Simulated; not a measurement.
# La4Sb4Au4, a composed functional: a self-consistent calculation at fixed positions

Program: an electronic-structure code (development build), plane waves with its own PAW datasets. The cell is strained, with displaced atoms. It was generated, and needn't be a real material.

## Input

Lengths are in Å, energies in eV and positions fractional. Keys for the starting density, mixing and convergence are left out.

```yaml
crystal:
  lattice:
    - [2.396544, 4.152031, -0.021459]
    - [-2.382269, 4.143784, -0.010687]
    - [-0.039088, -0.067348, 17.38443]
  atoms:
    - { symbol: La, position: [0.9994, 0.008376, 0.994649] }
    - { symbol: La, position: [0.000523, 0.00568, 0.509235] }
    - { symbol: Sb, position: [0.311394, 0.35938, 0.122117] }
    - { symbol: Sb, position: [0.658783, 0.642916, 0.614461] }
    - { symbol: Sb, position: [0.335969, 0.290151, 0.371918] }
    - { symbol: Sb, position: [0.675377, 0.635888, 0.887828] }
    - { symbol: Au, position: [0.295621, 0.337597, 0.660534] }
    - { symbol: Au, position: [0.639122, 0.687207, 0.156536] }
    - { symbol: Au, position: [0.314066, 0.339847, 0.83616] }
    - { symbol: Au, position: [0.688233, 0.685253, 0.347148] }
    - { symbol: La, position: [0.000422, 0.032263, 0.252471] }
    - { symbol: La, position: [0.003719, 0.011756, 0.759585] }
kpoints:
  mp_grid: { grid: [4, 4, 1], shift: [0.0, 0.0, 0.5] }
magnetization:
  spin_polarized: false
scf:
  occupations: { method: fermi_dirac }
  lower_state_search: "off"
hamiltonian:
  pseudopotentials: { kind: paw }
  xc: { exchange: r2scan, correlation: pbesol }
basis:
  ecutwfc: 500
```

## Result

- Free energy: -103854.9717 eV per cell, -8654.5810 eV per atom (its zero depends on the PAW datasets)
- Energy extrapolated to zero smearing: -103854.9211 eV per cell
- Valence electrons: 180
- k-points at the start of the run: 10
- Spin: not polarised

Electrons near each atom are the smooth valence density's integral over a sphere (radii in Å: La 1.40, Sb 1.40, Au 1.40). The spheres may overlap, only waves up to 11 Å⁻¹ are summed, and the values aren't ionic charges.

| Atom | Electrons |
|---|---|
| La 1 | 8.08 |
| La 2 | 8.07 |
| Sb 3 | 13.17 |
| Sb 4 | 13.20 |
| Sb 5 | 13.26 |
| Sb 6 | 13.23 |
| Au 7 | 17.88 |
| Au 8 | 17.89 |
| Au 9 | 17.94 |
| Au 10 | 17.97 |
| La 11 | 8.16 |
| La 12 | 8.17 |

Long-wave Fourier components of the smooth valence density, as its integral over the cell times exp(-iG·r), in electrons:

| h k l | d, Å | Re | Im |
|---|---|---|---|
| 0 0 1 | 17.384 | 0.33 | 0.30 |
| 0 0 2 | 8.692 | -25.2 | 0.89 |
| 0 0 3 | 5.795 | 0.13 | 1.23 |
| 0 0 4 | 4.346 | -58.8 | -3.38 |
| 1 1 0 | 4.148 | -32.0 | -6.13 |
| 1 0 0 | 4.147 | -21.6 | -3.48 |
| 0 1 0 | 4.135 | -27.0 | -2.42 |
| 1 1 -1 | 4.042 | 17.7 | -2.72 |
| 1 0 -1 | 4.041 | -18.0 | -5.45 |
| 1 1 1 | 4.027 | -8.90 | 4.19 |
| 1 0 1 | 4.027 | 16.4 | 3.02 |
| 0 1 1 | 4.022 | 14.7 | -4.33 |
| 0 1 -1 | 4.022 | -20.6 | 6.51 |
| 1 1 -2 | 3.755 | 13.8 | 0.82 |

This state isn't known to be the ground state.
